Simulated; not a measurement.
# Pt2Ga3La2H4, a composed functional: a self-consistent calculation at fixed positions

Program: an electronic-structure code (development build), plane waves with its own PAW datasets. The cell is a stack of two films. It was generated, and needn't be a real material.

## Input

Lengths are in Å, energies in eV and positions fractional. Keys for the starting density, mixing and convergence are left out.

```yaml
crystal:
  lattice:
    - [3.995589, 0.016198, -0.035915]
    - [1.983766, -3.507828, -0.075267]
    - [-0.10402, 0.191662, 11.652726]
  atoms:
    - { symbol: Pt, position: [0.28891, 0.355702, 0.199548] }
    - { symbol: Pt, position: [0.618601, 0.693622, 0.046957] }
    - { symbol: Ga, position: [0.956776, 0.015615, 0.118437] }
    - { symbol: Ga, position: [0.305683, 0.354458, 0.408572] }
    - { symbol: Ga, position: [0.617295, 0.697152, 0.288925] }
    - { symbol: La, position: [0.032114, 0.095717, 0.60478] }
    - { symbol: La, position: [0.373893, 0.443185, 0.867383] }
    - { symbol: H, position: [0.385151, 0.429208, 0.671531] }
    - { symbol: H, position: [0.694385, 0.77232, 0.933389] }
    - { symbol: H, position: [0.719652, 0.75527, 0.538128] }
    - { symbol: H, position: [0.02895, 0.110547, 0.802136] }
kpoints:
  mp_grid: { grid: [5, 5, 2], shift: [0.5, 0.0, 0.0] }
magnetization:
  spin_polarized: false
scf:
  occupations: { method: fermi_dirac }
  lower_state_search: "off"
hamiltonian:
  pseudopotentials: { kind: paw }
  xc:
    exchange: { pbe: { weight: 1.0, kappa: 1.067, mu: 0.1128 } }
    correlation: pbe
basis:
  ecutwfc: 420
```

## Result

- Free energy: -48251.1461 eV per cell, -4386.4678 eV per atom (its zero depends on the PAW datasets)
- Energy extrapolated to zero smearing: -48251.0827 eV per cell
- Valence electrons: 101
- k-points at the start of the run: 26
- Spin: not polarised

Electrons near each atom are the smooth valence density's integral over a sphere (radii in Å: Pt 1.40, Ga 1.40, La 1.40, H 0.66). The spheres may overlap, only waves up to 11 Å⁻¹ are summed, and the values aren't ionic charges.

| Atom | Electrons |
|---|---|
| Pt 1 | 17.37 |
| Pt 2 | 17.55 |
| Ga 3 | 12.65 |
| Ga 4 | 12.07 |
| Ga 5 | 12.24 |
| La 6 | 8.22 |
| La 7 | 8.33 |
| H 8 | 0.66 |
| H 9 | 0.88 |
| H 10 | 0.60 |
| H 11 | 0.65 |

Long-wave Fourier components of the smooth valence density, as its integral over the cell times exp(-iG·r), in electrons:

| h k l | d, Å | Re | Im |
|---|---|---|---|
| 0 0 1 | 11.647 | 16.2 | -33.0 |
| 0 0 2 | 5.823 | -2.64 | -13.2 |
| 0 0 3 | 3.882 | -2.72 | -3.56 |
| 0 1 0 | 3.514 | -11.9 | -1.61 |
| 1 0 0 | 3.486 | -12.1 | -7.42 |
| 1 1 0 | 3.461 | -6.84 | 0.09 |
| 0 1 -1 | 3.396 | -0.64 | 5.24 |
| 1 1 -1 | 3.346 | 2.83 | -18.0 |
| 1 0 1 | 3.340 | -5.81 | 18.7 |
| 1 0 -1 | 3.339 | -1.05 | 2.48 |
| 0 1 1 | 3.334 | 2.46 | 19.1 |
| 1 1 1 | 3.289 | 6.06 | 5.78 |
| 0 1 -2 | 3.054 | 3.24 | 21.7 |
| 1 1 -2 | 3.018 | 10.2 | 3.99 |

This state isn't known to be the ground state.
